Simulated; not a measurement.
# Pd2Ir4, LDA: a self-consistent calculation at fixed positions

Program: an electronic-structure code (development build), plane waves with its own PAW datasets. The cell is a known structure type with other elements put in, at an estimated volume. It was generated, and needn't be a real material.

## Input

Lengths are in Å, energies in eV and positions fractional. Keys for the starting density, mixing and convergence are left out.

```yaml
crystal:
  lattice:
    - [5.1498657, 0.0, 0.0]
    - [0.0, 5.1498657, 0.0]
    - [0.0, 0.0, 3.555821]
  atoms:
    - { symbol: Pd, position: [0.0, 0.0, 0.0] }
    - { symbol: Pd, position: [0.5, 0.5, 0.5] }
    - { symbol: Ir, position: [0.3053, 0.3053, 0.0] }
    - { symbol: Ir, position: [0.1947, 0.8053, 0.5] }
    - { symbol: Ir, position: [0.6947, 0.6947, 0.0] }
    - { symbol: Ir, position: [0.8053, 0.1947, 0.5] }
kpoints:
  mp_grid: { grid: [4, 4, 5], shift: [0.5, 0.5, 0.0] }
magnetization:
  spin_polarized: false
scf:
  occupations: { method: gaussian, width: 0.0298 }
  lower_state_search: "off"
hamiltonian:
  pseudopotentials: { kind: paw }
  xc: lda
basis:
  ecutwfc: 420
```

## Result

- Free energy: -60326.2432 eV per cell, -10054.3739 eV per atom (its zero depends on the PAW datasets)
- Energy extrapolated to zero smearing: -60326.2393 eV per cell
- Valence electrons: 104
- k-points at the start of the run: 9
- Spin: not polarised

Electrons near each atom are the smooth valence density's integral over a sphere (radii in Å: Pd 1.40, Ir 1.40). The spheres may overlap, only waves up to 11 Å⁻¹ are summed, and the values aren't ionic charges.

| Atom | Electrons |
|---|---|
| Pd 1 | 19.12 |
| Pd 2 | 19.12 |
| Ir 3 | 16.40 |
| Ir 4 | 16.40 |
| Ir 5 | 16.40 |
| Ir 6 | 16.40 |

Long-wave Fourier components of the smooth valence density, as its integral over the cell times exp(-iG·r), in electrons:

| h k l | d, Å | Re | Im |
|---|---|---|---|
| 1 1 0 | 3.642 | 31.7 | 0.00 |
| 1 -1 0 | 3.642 | 31.7 | 0.00 |
| 0 1 1 | 2.926 | 9.42 | 0.00 |
| 0 1 -1 | 2.926 | 9.42 | 0.00 |
| 1 0 1 | 2.926 | 9.42 | 0.00 |
| 1 0 -1 | 2.926 | 9.42 | 0.00 |
| 0 2 0 | 2.575 | -5.52 | 0.00 |
| 2 0 0 | 2.575 | -5.52 | 0.00 |
| 1 1 1 | 2.544 | -29.2 | 0.00 |
| 1 1 -1 | 2.544 | -29.2 | 0.00 |
| 1 -1 1 | 2.544 | 29.2 | 0.00 |
| 1 -1 -1 | 2.544 | 29.2 | 0.00 |
| 1 2 0 | 2.303 | 17.4 | 0.00 |
| 1 -2 0 | 2.303 | -17.4 | 0.00 |

This state isn't known to be the ground state.
